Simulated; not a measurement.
# FeO3Ba, a composed functional: a self-consistent calculation at fixed positions

Program: an electronic-structure code (development build), plane waves with its own PAW datasets. The cell is strained, with displaced atoms. It was generated, and needn't be a real material.

## Input

Lengths are in Å, energies in eV and positions fractional. Keys for the starting density, mixing and convergence are left out.

```yaml
crystal:
  lattice:
    - [4.091111, 0.085144, -0.000792]
    - [0.085144, 4.133695, -0.013312]
    - [-0.000792, -0.013312, 4.023273]
  atoms:
    - { symbol: Fe, position: [0.507559, 0.48221, 0.523956], spin: 4.0 }
    - { symbol: O, position: [0.486131, 0.482174, 0.993802] }
    - { symbol: O, position: [0.978519, 0.490341, 0.495237] }
    - { symbol: O, position: [0.532877, 0.994931, 0.495124] }
    - { symbol: Ba, position: [0.981918, 0.015573, 0.974984] }
kpoints:
  mp_grid: { grid: [3, 3, 3], shift: [0, 0, 0] }
magnetization:
  spin_polarized: true
scf:
  occupations: { method: gaussian, width: 0.0117 }
hamiltonian:
  pseudopotentials: { kind: paw }
  xc: { preset: r2scan0, exx: 0.349 }
basis:
  ecutwfc: 500
```

## Result

The hybrid ran on the mesh above. Its free energy and density were then corrected to a 5×4×5 mesh, by adding the change that an r2SCAN run showed between the two meshes.

- Free energy: -12154.1986 eV per cell, -2430.8397 eV per atom (its zero depends on the PAW datasets)
- Valence electrons: 44
- k-points at the start of the run: 14
- Spin: collinear
- Total spin moment of the cell: about 4.1 μB

Electrons near each atom are the smooth valence density's integral over a sphere (radii in Å: Fe 1.40, O 0.95, Ba 1.40). The spheres may overlap, only waves up to 11 Å⁻¹ are summed, and the values aren't ionic charges. The spin moments are the program's own, from other spheres that don't overlap.

| Atom | Electrons | Spin moment, μB |
|---|---|---|
| Fe 1 | 15.58 | 3.88 |
| O 2 | 5.68 | -0.04 |
| O 3 | 5.67 | -0.08 |
| O 4 | 5.66 | -0.11 |
| Ba 5 | 7.37 | 0.00 |

Long-wave Fourier components of the smooth valence density, as the integral over the cell of the density times exp(-iG·r), in electrons:

| h k l | d, Å | Re | Im |
|---|---|---|---|
| 0 1 0 | 4.131 | -12.4 | -2.70 |
| 1 0 0 | 4.088 | -12.5 | 2.56 |
| 0 0 1 | 4.023 | -12.4 | 2.62 |
| 1 1 0 | 2.968 | 9.80 | 1.54 |
| 0 1 -1 | 2.892 | 9.05 | 1.85 |
| 0 1 1 | 2.873 | 9.48 | -0.79 |
| 1 0 -1 | 2.868 | 9.28 | -0.74 |
| 1 0 1 | 2.867 | 9.15 | -3.38 |
| 1 -1 0 | 2.848 | 9.28 | -0.48 |
| 1 1 -1 | 2.394 | 3.74 | -1.89 |
| 1 1 1 | 2.383 | 3.42 | 2.38 |
| 1 -1 1 | 2.329 | 3.63 | 3.24 |
| 1 -1 -1 | 2.320 | 3.23 | -0.86 |
| 0 2 0 | 2.066 | 18.8 | 2.96 |

This state isn't known to be the ground state. The atoms' spin moments are those before the correction to the finer mesh. A hybrid can settle in a wrong state on a partly filled d or f shell, so these values are doubtful.
